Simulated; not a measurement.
# F8P2Cl2Sn4, PBE: a self-consistent calculation at fixed positions

Program: an electronic-structure code (development build), plane waves with its own PAW datasets. The cell is a known structure type with other elements put in, then strained and with its atoms displaced. It was generated, and needn't be a real material.

## Input

Lengths are in Å, energies in eV and positions fractional. Keys for the starting density, mixing and convergence are left out.

```yaml
crystal:
  lattice:
    - [-13.731173, -0.006345, -0.018101]
    - [0.006346, 0.003268, 4.832606]
    - [0.005208, 4.422862, 2.419292]
  atoms:
    - { symbol: F, position: [0.838769, 0.285618, 0.601564] }
    - { symbol: F, position: [0.158386, 0.910302, 0.389076] }
    - { symbol: F, position: [0.661954, 0.312899, 0.595746] }
    - { symbol: F, position: [0.337884, 0.903422, 0.388703] }
    - { symbol: F, position: [0.753644, 0.944346, 0.064388] }
    - { symbol: F, position: [0.24616, 0.03467, 0.926534] }
    - { symbol: P, position: [0.750811, 0.053061, 0.725254] }
    - { symbol: P, position: [0.246783, 0.785131, 0.260614] }
    - { symbol: Cl, position: [0.999141, 0.499665, 0.998271] }
    - { symbol: Cl, position: [0.503578, 0.495162, 0.00272] }
    - { symbol: F, position: [0.750558, 0.776923, 0.664377] }
    - { symbol: F, position: [0.247107, 0.414186, 0.350403] }
    - { symbol: Sn, position: [0.886955, 0.806037, 0.389195] }
    - { symbol: Sn, position: [0.115218, 0.200944, 0.604413] }
    - { symbol: Sn, position: [0.60976, 0.805258, 0.382288] }
    - { symbol: Sn, position: [0.390728, 0.197997, 0.6179] }
kpoints:
  mp_grid: { grid: [2, 4, 4], shift: [0.0, 0.0, 0.0] }
magnetization:
  spin_polarized: false
scf:
  occupations: { method: fermi_dirac }
  lower_state_search: "off"
hamiltonian:
  pseudopotentials: { kind: paw }
  xc: pbe
basis:
  ecutwfc: 420
```

## Result

- Free energy: -34218.9981 eV per cell, -2138.6874 eV per atom (its zero depends on the PAW datasets)
- Energy extrapolated to zero smearing: -34218.8782 eV per cell
- Valence electrons: 136
- k-points at the start of the run: 20
- Spin: not polarised

Electrons near each atom are the smooth valence density's integral over a sphere (radii in Å: F 0.96, P 1.39, Cl 1.28, Sn 1.40). The spheres may overlap, only waves up to 11 Å⁻¹ are summed, and the values aren't ionic charges.

| Atom | Electrons |
|---|---|
| F 1 | 6.86 |
| F 2 | 6.83 |
| F 3 | 6.82 |
| F 4 | 6.81 |
| F 5 | 6.90 |
| F 6 | 6.92 |
| P 7 | 9.97 |
| P 8 | 8.98 |
| Cl 9 | 6.13 |
| Cl 10 | 6.12 |
| F 11 | 6.94 |
| F 12 | 6.89 |
| Sn 13 | 12.13 |
| Sn 14 | 12.15 |
| Sn 15 | 12.11 |
| Sn 16 | 12.07 |

Long-wave Fourier components of the smooth valence density, as its integral over the cell times exp(-iG·r), in electrons:

| h k l | d, Å | Re | Im |
|---|---|---|---|
| 1 0 0 | 13.731 | 0.24 | 0.13 |
| 2 0 0 | 6.866 | -25.0 | -0.73 |
| 3 0 0 | 4.577 | -2.91 | 0.34 |
| 0 0 1 | 4.421 | -37.2 | -0.63 |
| 0 1 1 | 4.243 | 21.2 | 2.35 |
| 0 1 0 | 4.238 | 20.4 | 0.33 |
| 1 0 -1 | 4.210 | 5.61 | 0.45 |
| 1 0 1 | 4.207 | -6.04 | -0.07 |
| 1 -1 -1 | 4.057 | -15.8 | 2.16 |
| 1 -1 0 | 4.052 | 18.5 | -3.31 |
| 1 1 1 | 4.051 | 13.7 | 2.88 |
| 1 1 0 | 4.048 | -17.2 | -3.34 |
| 2 0 -1 | 3.719 | 9.86 | 0.89 |
| 2 0 1 | 3.716 | 7.71 | -0.04 |

This state isn't known to be the ground state.
